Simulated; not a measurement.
# CeRbCl2, PBE: a self-consistent calculation at fixed positions

Program: an electronic-structure code (development build), plane waves with its own PAW datasets. The cell is a known structure type with other elements put in, then strained and with its atoms displaced. It was generated, and needn't be a real material.

## Input

Lengths are in Å, energies in eV and positions fractional. Keys for the starting density, mixing and convergence are left out.

```yaml
crystal:
  lattice:
    - [4.398785, 0.098985, -0.102986]
    - [-2.113669, 3.81834, -0.006868]
    - [-2.357789, 1.11744, 7.766656]
  atoms:
    - { symbol: Ce, position: [0.023129, 0.053902, 0.994034] }
    - { symbol: Rb, position: [0.445589, 0.513441, 0.484941] }
    - { symbol: Cl, position: [0.239528, 0.734855, 0.76545] }
    - { symbol: Cl, position: [0.718115, 0.261591, 0.205591] }
kpoints:
  mp_grid: { grid: [5, 5, 3], shift: [0.5, 0.5, 0.5] }
magnetization:
  spin_polarized: false
scf:
  occupations: { method: fermi_dirac }
  lower_state_search: "off"
hamiltonian:
  pseudopotentials: { kind: paw }
  xc: pbe
basis:
  ecutwfc: 420
```

## Result

- Free energy: -12007.4711 eV per cell, -3001.8678 eV per atom (its zero depends on the PAW datasets)
- Energy extrapolated to zero smearing: -12007.2774 eV per cell
- Valence electrons: 35
- k-points at the start of the run: 38
- Spin: not polarised

Electrons near each atom are the smooth valence density's integral over a sphere (radii in Å: Ce 1.40, Rb 1.40, Cl 1.28). The spheres may overlap, only waves up to 11 Å⁻¹ are summed, and the values aren't ionic charges.

| Atom | Electrons |
|---|---|
| Ce 1 | 9.34 |
| Rb 2 | 7.47 |
| Cl 3 | 6.21 |
| Cl 4 | 6.23 |

Long-wave Fourier components of the smooth valence density, as its integral over the cell times exp(-iG·r), in electrons:

| h k l | d, Å | Re | Im |
|---|---|---|---|
| 0 0 1 | 7.726 | 4.83 | -0.14 |
| 0 0 2 | 3.863 | 3.25 | -0.09 |
| 0 1 0 | 3.829 | -0.12 | -1.67 |
| 1 0 0 | 3.803 | 0.65 | -2.84 |
| 1 0 -1 | 3.753 | 2.32 | -0.25 |
| 1 -1 -1 | 3.716 | 0.80 | -0.74 |
| 0 1 1 | 3.634 | 2.18 | -2.66 |
| 1 -1 0 | 3.540 | 1.87 | 2.18 |
| 0 1 -1 | 3.259 | 17.0 | -3.35 |
| 1 -1 -2 | 3.185 | 16.8 | 1.21 |
| 1 0 1 | 3.150 | 16.1 | 2.93 |
| 1 0 -2 | 3.066 | -1.63 | -1.63 |
| 0 1 2 | 2.926 | -1.55 | -1.97 |
| 1 -1 1 | 2.879 | -1.30 | -1.41 |

This state isn't known to be the ground state.
